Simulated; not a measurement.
# Ba4Sb4Zn2, r2SCAN with spin-orbit coupling: a self-consistent calculation at fixed positions

Program: an electronic-structure code (development build), plane waves with its own PAW datasets. The cell is strained, with displaced atoms. It was generated, and needn't be a real material.

## Input

Lengths are in Å, energies in eV and positions fractional. Keys for the starting density, mixing and convergence are left out.

```yaml
crystal:
  lattice:
    - [-0.004086, 0.002482, 7.011454]
    - [7.111446, -3.632, 3.500297]
    - [7.106347, 3.613951, -3.508593]
  atoms:
    - { symbol: Ba, position: [0.315112, 0.038478, 0.654732] }
    - { symbol: Ba, position: [0.662827, 0.960757, 0.315193] }
    - { symbol: Ba, position: [0.218552, 0.65326, 0.08546] }
    - { symbol: Ba, position: [0.785851, 0.354346, 0.910661] }
    - { symbol: Sb, position: [0.290217, 0.839924, 0.393197] }
    - { symbol: Sb, position: [0.685313, 0.200183, 0.571399] }
    - { symbol: Sb, position: [0.193182, 0.436196, 0.794959] }
    - { symbol: Sb, position: [0.791183, 0.601341, 0.173561] }
    - { symbol: Zn, position: [0.287101, 0.456048, 0.550154] }
    - { symbol: Zn, position: [0.739798, 0.506184, 0.504706] }
kpoints:
  mp_grid: { grid: [4, 3, 3], shift: [0.0, 0.5, 0.5] }
magnetization:
  noncollinear: true
  spin_orbit: true
scf:
  occupations: { method: fermi_dirac }
hamiltonian:
  pseudopotentials: { kind: paw_fr }
  xc: r2scan
basis:
  ecutwfc: 500
```

## Result

- Free energy: -56414.3990 eV per cell, -5641.4399 eV per atom (its zero depends on the PAW datasets)
- Energy extrapolated to zero smearing: -56414.3924 eV per cell
- Valence electrons: 124
- k-points at the start of the run: 19
- Spin: spinor wavefunctions, with every site's spin moment under 0.01 μB

Electrons near each atom are the smooth valence density's integral over a sphere (radii in Å: Ba 1.40, Sb 1.40, Zn 1.40). The spheres may overlap, only waves up to 11 Å⁻¹ are summed, and the values aren't ionic charges.

| Atom | Electrons |
|---|---|
| Ba 1 | 7.35 |
| Ba 2 | 7.34 |
| Ba 3 | 7.35 |
| Ba 4 | 7.37 |
| Sb 5 | 13.23 |
| Sb 6 | 13.24 |
| Sb 7 | 13.26 |
| Sb 8 | 13.17 |
| Zn 9 | 11.29 |
| Zn 10 | 11.19 |

Long-wave Fourier components of the smooth valence density, as its integral over the cell times exp(-iG·r), in electrons:

| h k l | d, Å | Re | Im |
|---|---|---|---|
| 0 1 1 | 7.109 | 23.9 | -1.67 |
| 0 1 0 | 6.464 | -27.4 | -0.94 |
| 0 0 1 | 6.451 | -28.2 | 1.57 |
| 1 0 -1 | 6.291 | 2.29 | 0.30 |
| 1 1 0 | 6.285 | -0.53 | -0.73 |
| 1 0 0 | 5.041 | -6.80 | -0.43 |
| 1 1 -1 | 5.038 | 3.81 | 0.12 |
| 1 -1 -1 | 4.117 | 20.5 | 3.69 |
| 1 2 0 | 4.112 | 25.8 | -7.19 |
| 1 0 -2 | 4.109 | -18.1 | 5.17 |
| 1 1 1 | 4.107 | -24.1 | -0.10 |
| 0 2 1 | 3.971 | -19.2 | -2.13 |
| 0 1 2 | 3.962 | -13.4 | 3.35 |
| 1 -1 -2 | 3.929 | 1.86 | -1.13 |

This state isn't known to be the ground state.
